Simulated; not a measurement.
# F6CdRb2Eu, a composed functional +U: a self-consistent calculation at fixed positions

Program: an electronic-structure code (development build), plane waves with its own PAW datasets. The cell is a known structure type with other elements put in, at an estimated volume. It was generated, and needn't be a real material.

## Input

Lengths are in Å, energies in eV and positions fractional. Keys for the starting density, mixing and convergence are left out.

```yaml
crystal:
  lattice:
    - [0.0, 6.234568, 0.0]
    - [6.234568, 0.0, 0.0]
    - [3.117284, 3.117284, -4.563936]
  atoms:
    - { symbol: F, position: [0.231, 0.231, 0.538] }
    - { symbol: F, position: [0.769, 0.769, 0.462] }
    - { symbol: Cd, position: [0.0, 0.0, 0.0] }
    - { symbol: Rb, position: [0.75, 0.25, 0.5] }
    - { symbol: Rb, position: [0.25, 0.75, 0.5] }
    - { symbol: F, position: [0.221, 0.221, 0.0] }
    - { symbol: F, position: [0.221, 0.779, 0.0] }
    - { symbol: F, position: [0.779, 0.779, 0.0] }
    - { symbol: F, position: [0.779, 0.221, 0.0] }
    - { symbol: Eu, position: [0.5, 0.5, 0.0] }
kpoints:
  mp_grid: { grid: [4, 4, 4], shift: [0.0, 0.0, 0.0] }
magnetization:
  spin_polarized: false
scf:
  occupations: { method: fermi_dirac }
hamiltonian:
  pseudopotentials: { kind: paw }
  xc: { exchange: r2scan, correlation: pbe }
  hubbard:
    projectors: all-electron-ortho-atomic
    sites: [{ species: Eu, l: f, u_eff: 5.61 }]
basis:
  ecutwfc: 500
```

## Result

- Free energy: -28463.2089 eV per cell, -2846.3209 eV per atom (its zero depends on the PAW datasets)
- Energy extrapolated to zero smearing: -28463.1292 eV per cell
- Valence electrons: 97
- k-points at the start of the run: 36 (the crystal's symmetry wasn't imposed)
- Spin: not polarised

Electrons near each atom are the smooth valence density's integral over a sphere (radii in Å: F 0.96, Cd 1.40, Rb 1.40, Eu 1.40). The spheres may overlap, only waves up to 11 Å⁻¹ are summed, and the values aren't ionic charges.

| Atom | Electrons |
|---|---|
| F 1 | 6.77 |
| F 2 | 6.77 |
| Cd 3 | 19.67 |
| Rb 4 | 7.46 |
| Rb 5 | 7.46 |
| F 6 | 6.81 |
| F 7 | 6.81 |
| F 8 | 6.81 |
| F 9 | 6.81 |
| Eu 10 | 14.76 |

Eigenvalues of the Hubbard occupation matrices (for one spin):

- Eu 10 4f: 0.00 0.01 0.01 0.41 1.00 1.00 1.00

Long-wave Fourier components of the smooth valence density, as its integral over the cell times exp(-iG·r), in electrons:

| h k l | d, Å | Re | Im |
|---|---|---|---|
| 0 1 0 | 5.148 | 10.0 | 0.00 |
| 0 1 1 | 5.148 | 10.0 | 0.00 |
| 1 0 0 | 5.148 | 10.0 | 0.00 |
| 1 0 1 | 5.148 | 9.99 | 0.00 |
| 0 0 1 | 4.564 | 30.2 | 0.00 |
| 1 1 1 | 4.409 | 30.5 | 0.00 |
| 1 -1 0 | 4.409 | 30.5 | 0.00 |
| 1 1 0 | 3.171 | 22.7 | 0.00 |
| 1 1 2 | 3.171 | 22.7 | 0.00 |
| 1 -1 1 | 3.171 | 22.7 | 0.00 |
| 1 -1 -1 | 3.171 | 22.7 | 0.00 |
| 0 2 1 | 3.117 | 22.8 | 0.00 |
| 2 0 1 | 3.117 | 22.8 | 0.00 |
| 0 1 2 | 2.734 | 3.78 | 0.00 |

This state isn't known to be the ground state.
